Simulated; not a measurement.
# Ag3SI, B3LYP5: a self-consistent calculation at fixed positions

Program: an electronic-structure code (development build), plane waves with its own PAW datasets. The cell is strained, with displaced atoms. It was generated, and needn't be a real material.

## Input

Lengths are in Å, energies in eV and positions fractional. Keys for the starting density, mixing and convergence are left out.

```yaml
crystal:
  lattice:
    - [4.765135, -0.015007, 0.140435]
    - [-0.015007, 4.828759, 0.034032]
    - [0.140435, 0.034032, 4.76833]
  atoms:
    - { symbol: Ag, position: [0.525917, 0.892861, 0.006755] }
    - { symbol: Ag, position: [0.012592, 0.537368, 0.890077] }
    - { symbol: Ag, position: [0.894564, 0.014392, 0.537425] }
    - { symbol: S, position: [0.034833, 0.03735, 0.030076] }
    - { symbol: I, position: [0.494701, 0.496975, 0.492988] }
kpoints:
  mp_grid: { grid: [3, 2, 2], shift: [0, 0, 0] }
magnetization:
  spin_polarized: false
scf:
  occupations: { method: fermi_dirac }
hamiltonian:
  pseudopotentials: { kind: paw }
  xc: b3lyp5
basis:
  ecutwfc: 420
```

## Result

The hybrid ran on the mesh above. Its free energy and density were then corrected to a 4×4×4 mesh, by adding the change that a BLYP run showed between the two meshes.

- Free energy: -31224.3023 eV per cell, -6244.8605 eV per atom (its zero depends on the PAW datasets)
- Valence electrons: 80
- k-points at the start of the run: 8
- Spin: not polarised

Electrons near each atom are the smooth valence density's integral over a sphere (radii in Å: Ag 1.40, S 1.32, I 1.40). The spheres may overlap, only waves up to 11 Å⁻¹ are summed, and the values aren't ionic charges.

| Atom | Electrons |
|---|---|
| Ag 1 | 18.11 |
| Ag 2 | 18.08 |
| Ag 3 | 18.09 |
| S 4 | 5.54 |
| I 5 | 15.16 |

Long-wave Fourier components of the smooth valence density, as its integral over the cell times exp(-iG·r), in electrons:

| h k l | d, Å | Re | Im |
|---|---|---|---|
| 0 1 0 | 4.828 | 3.55 | 11.0 |
| 0 0 1 | 4.762 | 3.46 | 11.8 |
| 1 0 0 | 4.759 | 3.44 | 9.71 |
| 1 0 1 | 3.470 | -0.53 | 4.62 |
| 0 1 1 | 3.415 | -0.15 | 5.84 |
| 1 -1 0 | 3.401 | 1.65 | 17.6 |
| 1 1 0 | 3.378 | 0.52 | 4.14 |
| 0 1 -1 | 3.366 | 2.86 | 17.5 |
| 1 0 -1 | 3.271 | 1.85 | -18.4 |
| 1 1 1 | 2.825 | -41.2 | -16.3 |
| 1 -1 1 | 2.810 | -33.4 | -6.68 |
| 1 -1 -1 | 2.727 | -32.0 | 5.30 |
| 1 1 -1 | 2.690 | -31.3 | -5.32 |
| 0 2 0 | 2.414 | 31.7 | 3.16 |

This state isn't known to be the ground state.
